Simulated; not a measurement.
# La3Sn7Co2, PBE: a self-consistent calculation at fixed positions

Program: an electronic-structure code (development build), plane waves with its own PAW datasets. The cell is disordered. It was generated, and needn't be a real material.

## Input

Lengths are in Å, energies in eV and positions fractional. Keys for the starting density, mixing and convergence are left out.

```yaml
crystal:
  lattice:
    - [6.273663, 1.087552, 0.026262]
    - [-1.822404, 7.006536, 0.098464]
    - [0.131119, -0.889361, 6.881365]
  atoms:
    - { symbol: La, position: [0.765295, 0.491736, 0.41508] }
    - { symbol: La, position: [0.291261, 0.357498, 0.13668] }
    - { symbol: Sn, position: [0.667369, 0.855714, 0.222486] }
    - { symbol: Sn, position: [0.139093, 0.94595, 0.778235] }
    - { symbol: La, position: [0.777239, 0.188019, 0.969924] }
    - { symbol: Sn, position: [0.044516, 0.18068, 0.51779] }
    - { symbol: Sn, position: [0.934027, 0.616614, 0.987005] }
    - { symbol: Sn, position: [0.345227, 0.458337, 0.666897] }
    - { symbol: Sn, position: [0.708599, 0.891615, 0.616536] }
    - { symbol: Sn, position: [0.107159, 0.943402, 0.187229] }
    - { symbol: Co, position: [0.36564, 0.731811, 0.964226] }
    - { symbol: Co, position: [0.240802, 0.709305, 0.429458] }
kpoints:
  mp_grid: { grid: [3, 3, 3], shift: [0.5, 0.5, 0.0] }
magnetization:
  spin_polarized: false
scf:
  occupations: { method: fermi_dirac }
  lower_state_search: "off"
hamiltonian:
  pseudopotentials: { kind: paw }
  xc: pbe
basis:
  ecutwfc: 420
```

## Result

- Free energy: -71169.8937 eV per cell, -5930.8245 eV per atom (its zero depends on the PAW datasets)
- Energy extrapolated to zero smearing: -71169.6811 eV per cell
- Valence electrons: 165
- k-points at the start of the run: 14
- Spin: not polarised

Electrons near each atom are the smooth valence density's integral over a sphere (radii in Å: La 1.40, Sn 1.40, Co 1.39). The spheres may overlap, only waves up to 11 Å⁻¹ are summed, and the values aren't ionic charges.

| Atom | Electrons |
|---|---|
| La 1 | 8.30 |
| La 2 | 8.29 |
| Sn 3 | 12.43 |
| Sn 4 | 12.36 |
| La 5 | 8.34 |
| Sn 6 | 12.44 |
| Sn 7 | 12.33 |
| Sn 8 | 12.31 |
| Sn 9 | 12.32 |
| Sn 10 | 12.50 |
| Co 11 | 16.46 |
| Co 12 | 16.27 |

Long-wave Fourier components of the smooth valence density, as its integral over the cell times exp(-iG·r), in electrons:

| h k l | d, Å | Re | Im |
|---|---|---|---|
| 0 1 0 | 7.167 | 7.76 | 35.8 |
| 0 0 1 | 6.893 | 1.67 | -2.81 |
| 1 0 0 | 6.345 | 14.6 | -22.1 |
| 0 1 -1 | 5.283 | -5.72 | 9.53 |
| 1 -1 0 | 4.960 | 4.11 | 20.1 |
| 0 1 1 | 4.704 | 7.30 | 7.89 |
| 1 0 -1 | 4.689 | -7.95 | 2.83 |
| 1 0 1 | 4.648 | 2.54 | -1.70 |
| 1 1 0 | 4.566 | 23.6 | -1.86 |
| 1 -1 1 | 4.173 | -16.3 | -8.69 |
| 1 1 -1 | 3.955 | 3.31 | -7.62 |
| 1 -1 -1 | 3.893 | -7.09 | -16.3 |
| 1 1 1 | 3.674 | -4.02 | 5.20 |
| 0 2 0 | 3.584 | -7.58 | 10.4 |

This state isn't known to be the ground state.
